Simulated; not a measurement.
# Na4Zr2S6, a composed functional: a self-consistent calculation at fixed positions

Program: an electronic-structure code (development build), plane waves with its own PAW datasets. The cell is a known structure type with other elements put in, at an estimated volume. It was generated, and needn't be a real material.

## Input

Lengths are in Å, energies in eV and positions fractional. Keys for the starting density, mixing and convergence are left out.

```yaml
crystal:
  lattice:
    - [6.746717, 0.0, 0.0]
    - [3.373359, -5.850402, 0.0]
    - [2.27964, 0.0, -6.692578]
  atoms:
    - { symbol: Na, position: [0.0, 0.0, 0.0] }
    - { symbol: Na, position: [0.1571, 0.6858, 0.5] }
    - { symbol: Na, position: [0.8429, 0.3142, 0.5] }
    - { symbol: Zr, position: [0.66845, 0.6631, 0.0] }
    - { symbol: Zr, position: [0.33155, 0.3369, 0.0] }
    - { symbol: Na, position: [0.5, 0.0, 0.5] }
    - { symbol: S, position: [0.92427, 0.6392, 0.22441] }
    - { symbol: S, position: [0.43653, 0.6392, 0.77559] }
    - { symbol: S, position: [0.07573, 0.3608, 0.77559] }
    - { symbol: S, position: [0.56347, 0.3608, 0.22441] }
    - { symbol: S, position: [0.28513, 0.0, 0.22275] }
    - { symbol: S, position: [0.71487, 0.0, 0.77725] }
kpoints:
  mp_grid: { grid: [3, 3, 3], shift: [0.0, 0.0, 0.0] }
magnetization:
  spin_polarized: false
scf:
  occupations: { method: fermi_dirac }
  lower_state_search: "off"
hamiltonian:
  pseudopotentials: { kind: paw }
  xc: { exchange: r2scan, correlation: pbe }
basis:
  ecutwfc: 500
```

## Result

- Free energy: -19800.1741 eV per cell, -1650.0145 eV per atom (its zero depends on the PAW datasets)
- Energy extrapolated to zero smearing: -19800.1741 eV per cell
- Valence electrons: 96
- k-points at the start of the run: 10
- Spin: not polarised

Electrons near each atom are the smooth valence density's integral over a sphere (radii in Å: Na 1.40, Zr 1.40, S 1.32). The spheres may overlap, only waves up to 11 Å⁻¹ are summed, and the values aren't ionic charges.

| Atom | Electrons |
|---|---|
| Na 1 | 8.30 |
| Na 2 | 8.24 |
| Na 3 | 8.24 |
| Zr 4 | 9.73 |
| Zr 5 | 9.73 |
| Na 6 | 8.24 |
| S 7 | 5.42 |
| S 8 | 5.42 |
| S 9 | 5.42 |
| S 10 | 5.42 |
| S 11 | 5.42 |
| S 12 | 5.42 |

Long-wave Fourier components of the smooth valence density, as its integral over the cell times exp(-iG·r), in electrons:

| h k l | d, Å | Re | Im |
|---|---|---|---|
| 0 0 1 | 6.693 | 8.62 | 0.00 |
| 0 1 0 | 5.850 | -2.86 | 0.00 |
| 1 0 0 | 5.606 | -2.74 | 0.00 |
| 1 1 0 | 5.606 | -2.74 | 0.00 |
| 1 0 1 | 5.060 | -3.14 | 0.00 |
| 1 1 1 | 5.060 | -3.14 | 0.00 |
| 0 1 1 | 4.405 | -2.70 | 0.00 |
| 0 1 -1 | 4.405 | -2.70 | 0.00 |
| 1 0 -1 | 3.800 | 0.12 | 0.00 |
| 1 1 -1 | 3.800 | 0.12 | 0.00 |
| 0 0 2 | 3.346 | 22.6 | 0.00 |
| 2 1 1 | 3.329 | -2.34 | 0.00 |
| 1 -1 0 | 3.329 | -1.74 | 0.00 |
| 1 2 0 | 3.329 | -1.74 | 0.00 |

This state isn't known to be the ground state.
